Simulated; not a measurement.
# Ru2Sb2, a composed functional: a self-consistent calculation at fixed positions

Program: an electronic-structure code (development build), plane waves with its own PAW datasets. The cell is a known structure type with other elements put in, at an estimated volume. It was generated, and needn't be a real material.

## Input

Lengths are in Å, energies in eV and positions fractional. Keys for the starting density, mixing and convergence are left out.

```yaml
crystal:
  lattice:
    - [4.003545, 0.0, 0.0]
    - [-2.001773, 3.467174, 0.0]
    - [0.0, 0.0, 5.218471]
  atoms:
    - { symbol: Ru, position: [0.0, 0.0, 0.0] }
    - { symbol: Ru, position: [0.0, 0.0, 0.5] }
    - { symbol: Sb, position: [0.3333, 0.6667, 0.25] }
    - { symbol: Sb, position: [0.6666, 0.3333, 0.75] }
kpoints:
  mp_grid: { grid: [4, 4, 2], shift: [0, 0, 0] }
magnetization:
  spin_polarized: false
scf:
  occupations: { method: fermi_dirac }
hamiltonian:
  pseudopotentials: { kind: paw }
  xc:
    exchange: pbe
    correlation: pbe
    exx: [{ coeff: 0.396, omega: 0.714 }, { coeff: 0.058 }]
basis:
  ecutwfc: 420
```

## Result

The hybrid ran on the mesh above. Its free energy and density were then corrected to a 5×5×4 mesh, by adding the change that a PBE run showed between the two meshes.

- Free energy: -24745.2800 eV per cell, -6186.3200 eV per atom (its zero depends on the PAW datasets)
- Valence electrons: 62
- k-points at the start of the run: 14
- Spin: not polarised

Electrons near each atom are the smooth valence density's integral over a sphere (radii in Å: Ru 1.40, Sb 1.40). The spheres may overlap, only waves up to 11 Å⁻¹ are summed, and the values aren't ionic charges.

| Atom | Electrons |
|---|---|
| Ru 1 | 15.55 |
| Ru 2 | 15.55 |
| Sb 3 | 13.33 |
| Sb 4 | 13.33 |

Long-wave Fourier components of the smooth valence density, as the integral over the cell of the density times exp(-iG·r), in electrons:

| h k l | d, Å | Re | Im |
|---|---|---|---|
| 0 1 0 | 3.467 | 12.0 | 0.00 |
| 1 0 0 | 3.467 | 12.0 | 0.00 |
| 1 -1 0 | 3.467 | 12.0 | 0.00 |
| 0 1 1 | 2.888 | 14.8 | 0.00 |
| 0 1 -1 | 2.888 | -14.8 | 0.00 |
| 1 0 1 | 2.888 | -14.8 | 0.00 |
| 1 0 -1 | 2.888 | 14.8 | 0.00 |
| 1 -1 1 | 2.888 | 14.8 | 0.00 |
| 1 -1 -1 | 2.888 | -14.8 | 0.00 |
| 0 0 2 | 2.609 | 1.15 | 0.00 |
| 0 1 2 | 2.085 | 18.5 | 0.00 |
| 0 1 -2 | 2.085 | 18.5 | 0.00 |
| 1 0 2 | 2.085 | 18.5 | 0.00 |
| 1 0 -2 | 2.085 | 18.5 | 0.00 |

This state isn't known to be the ground state.
